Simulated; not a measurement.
# Tl4, a composed functional: a self-consistent calculation at fixed positions

Program: an electronic-structure code (development build), plane waves with its own PAW datasets. The cell is a slab in vacuum. It was generated, and needn't be a real material.

## Input

Lengths are in Å, energies in eV and positions fractional. Keys for the starting density, mixing and convergence are left out.

```yaml
crystal:
  lattice:
    - [3.483617, 0.0, 0.0]
    - [0.30455, 5.297729, 0.0]
    - [0.0, 0.0, 17.62665]
  atoms:
    - { symbol: Tl, position: [0.470116, 0.260376, 0.052605] }
    - { symbol: Tl, position: [0.056852, 0.239179, 0.21194] }
    - { symbol: Tl, position: [0.952778, 0.723132, 0.105846] }
    - { symbol: Tl, position: [0.498232, 0.770136, 0.288023] }
kpoints:
  mp_grid: { grid: [5, 4, 1], shift: [0.5, 0.0, 0.0] }
magnetization:
  spin_polarized: false
scf:
  occupations: { method: fermi_dirac, width: 0.0165 }
  lower_state_search: "off"
hamiltonian:
  pseudopotentials: { kind: paw }
  xc: { exchange: { pbe: 0.28, rpw86: 0.72 }, correlation: lyp }
basis:
  ecutwfc: 420
```

## Result

- Free energy: -45954.0292 eV per cell, -11488.5073 eV per atom (its zero depends on the PAW datasets)
- Energy extrapolated to zero smearing: -45954.0255 eV per cell
- Valence electrons: 52
- k-points at the start of the run: 11
- Spin: not polarised

Electrons near each atom are the smooth valence density's integral over a sphere (radii in Å: Tl 1.40). The spheres may overlap, only waves up to 11 Å⁻¹ are summed, and the values aren't ionic charges.

| Atom | Electrons |
|---|---|
| Tl 1 | 11.26 |
| Tl 2 | 11.29 |
| Tl 3 | 11.29 |
| Tl 4 | 11.20 |

Long-wave Fourier components of the smooth valence density, as its integral over the cell times exp(-iG·r), in electrons:

| h k l | d, Å | Re | Im |
|---|---|---|---|
| 0 0 1 | 17.627 | 22.0 | -36.7 |
| 0 0 2 | 8.813 | -8.91 | -18.9 |
| 0 0 3 | 5.876 | 1.44 | -2.59 |
| 0 1 0 | 5.298 | -0.40 | -0.20 |
| 0 1 1 | 5.074 | 0.69 | -7.07 |
| 0 1 -1 | 5.074 | -4.87 | -5.78 |
| 0 1 2 | 4.541 | -7.95 | -2.98 |
| 0 1 -2 | 4.541 | 2.91 | -7.36 |
| 0 0 4 | 4.407 | 4.83 | -13.5 |
| 0 1 3 | 3.934 | 1.25 | 6.20 |
| 0 0 5 | 3.525 | -8.56 | -12.5 |
| 1 0 0 | 3.478 | -0.70 | -2.02 |
| 1 0 1 | 3.412 | 0.40 | -1.84 |
| 1 0 -1 | 3.412 | 4.01 | 1.45 |

This state isn't known to be the ground state.
